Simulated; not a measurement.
# Sr7F16, r2SCAN: a self-consistent calculation at fixed positions

Program: an electronic-structure code (development build), plane waves with its own PAW datasets. The cell is a crystal's, with a point defect. It was generated, and needn't be a real material.

## Input

Lengths are in Å, energies in eV and positions fractional. Keys for the starting density, mixing and convergence are left out.

```yaml
crystal:
  lattice:
    - [0.0, 5.81286784, 5.81286784]
    - [5.81286784, 0.0, 5.81286784]
    - [5.81286784, 5.81286784, 0.0]
  atoms:
    - { symbol: Sr, position: [0.0, 0.0, 0.5] }
    - { symbol: Sr, position: [0.0, 0.5, 0.0] }
    - { symbol: Sr, position: [0.0, 0.5, 0.5] }
    - { symbol: Sr, position: [0.5, 0.0, 0.0] }
    - { symbol: Sr, position: [0.5, 0.0, 0.5] }
    - { symbol: Sr, position: [0.5, 0.5, 0.0] }
    - { symbol: Sr, position: [0.5, 0.5, 0.5] }
    - { symbol: F, position: [0.125, 0.125, 0.125], spin: 0.25 }
    - { symbol: F, position: [0.125, 0.125, 0.625], spin: 0.25 }
    - { symbol: F, position: [0.125, 0.625, 0.125], spin: 0.25 }
    - { symbol: F, position: [0.125, 0.625, 0.625] }
    - { symbol: F, position: [0.625, 0.125, 0.125], spin: 0.25 }
    - { symbol: F, position: [0.625, 0.125, 0.625] }
    - { symbol: F, position: [0.625, 0.625, 0.125] }
    - { symbol: F, position: [0.625, 0.625, 0.625] }
    - { symbol: F, position: [0.375, 0.375, 0.375] }
    - { symbol: F, position: [0.375, 0.375, 0.875] }
    - { symbol: F, position: [0.375, 0.875, 0.375] }
    - { symbol: F, position: [0.375, 0.875, 0.875], spin: 0.25 }
    - { symbol: F, position: [0.875, 0.375, 0.375] }
    - { symbol: F, position: [0.875, 0.375, 0.875], spin: 0.25 }
    - { symbol: F, position: [0.875, 0.875, 0.375], spin: 0.25 }
    - { symbol: F, position: [0.875, 0.875, 0.875], spin: 0.25 }
kpoints:
  mp_grid: { grid: [3, 3, 3], shift: [0.0, 0.0, 0.0] }
magnetization:
  spin_polarized: true
scf:
  occupations: { method: fermi_dirac, width: 0.0185 }
hamiltonian:
  pseudopotentials: { kind: paw }
  xc: r2scan
basis:
  ecutwfc: 500
```

## Result

- Free energy: -37881.8065 eV per cell, -1647.0351 eV per atom (its zero depends on the PAW datasets)
- Energy extrapolated to zero smearing: -37881.7928 eV per cell
- Valence electrons: 182
- k-points at the start of the run: 4
- Spin: collinear
- Total spin moment of the cell: about 2.0 μB

Electrons near each atom are the smooth valence density's integral over a sphere (radii in Å: Sr 1.40, F 0.96). The spheres may overlap, only waves up to 11 Å⁻¹ are summed, and the values aren't ionic charges. The spin moments are the program's own, from other spheres that don't overlap.

| Atom | Electrons | Spin moment, μB |
|---|---|---|
| Sr 1 | 8.03 | 0.00 |
| Sr 2 | 8.03 | 0.00 |
| Sr 3 | 8.03 | 0.00 |
| Sr 4 | 8.03 | 0.00 |
| Sr 5 | 8.03 | 0.00 |
| Sr 6 | 8.03 | 0.00 |
| Sr 7 | 8.03 | 0.00 |
| F 8 | 6.64 | 0.23 |
| F 9 | 6.64 | 0.23 |
| F 10 | 6.64 | 0.23 |
| F 11 | 6.74 | 0.02 |
| F 12 | 6.64 | 0.23 |
| F 13 | 6.74 | 0.02 |
| F 14 | 6.74 | 0.02 |
| F 15 | 6.74 | 0.02 |
| F 16 | 6.74 | 0.02 |
| F 17 | 6.74 | 0.02 |
| F 18 | 6.74 | 0.02 |
| F 19 | 6.64 | 0.23 |
| F 20 | 6.74 | 0.02 |
| F 21 | 6.64 | 0.23 |
| F 22 | 6.64 | 0.23 |
| F 23 | 6.64 | 0.23 |

Long-wave Fourier components of the smooth valence density, as its integral over the cell times exp(-iG·r), in electrons:

| h k l | d, Å | Re | Im |
|---|---|---|---|
| 0 0 1 | 6.712 | -8.06 | 0.00 |
| 0 1 0 | 6.712 | -8.06 | 0.00 |
| 1 0 0 | 6.712 | -8.06 | 0.00 |
| 1 1 1 | 6.712 | -8.06 | 0.00 |
| 0 1 1 | 5.813 | -7.50 | 0.00 |
| 1 0 1 | 5.813 | -7.50 | 0.00 |
| 1 1 0 | 5.813 | -7.50 | 0.00 |
| 0 1 -1 | 4.110 | -6.25 | 0.00 |
| 1 0 -1 | 4.110 | -6.25 | 0.00 |
| 1 1 2 | 4.110 | -6.25 | 0.00 |
| 1 2 1 | 4.110 | -6.25 | 0.00 |
| 1 -1 0 | 4.110 | -6.25 | 0.00 |
| 2 1 1 | 4.110 | -6.25 | 0.00 |
| 1 1 -1 | 3.505 | -5.31 | 0.00 |

This state isn't known to be the ground state.
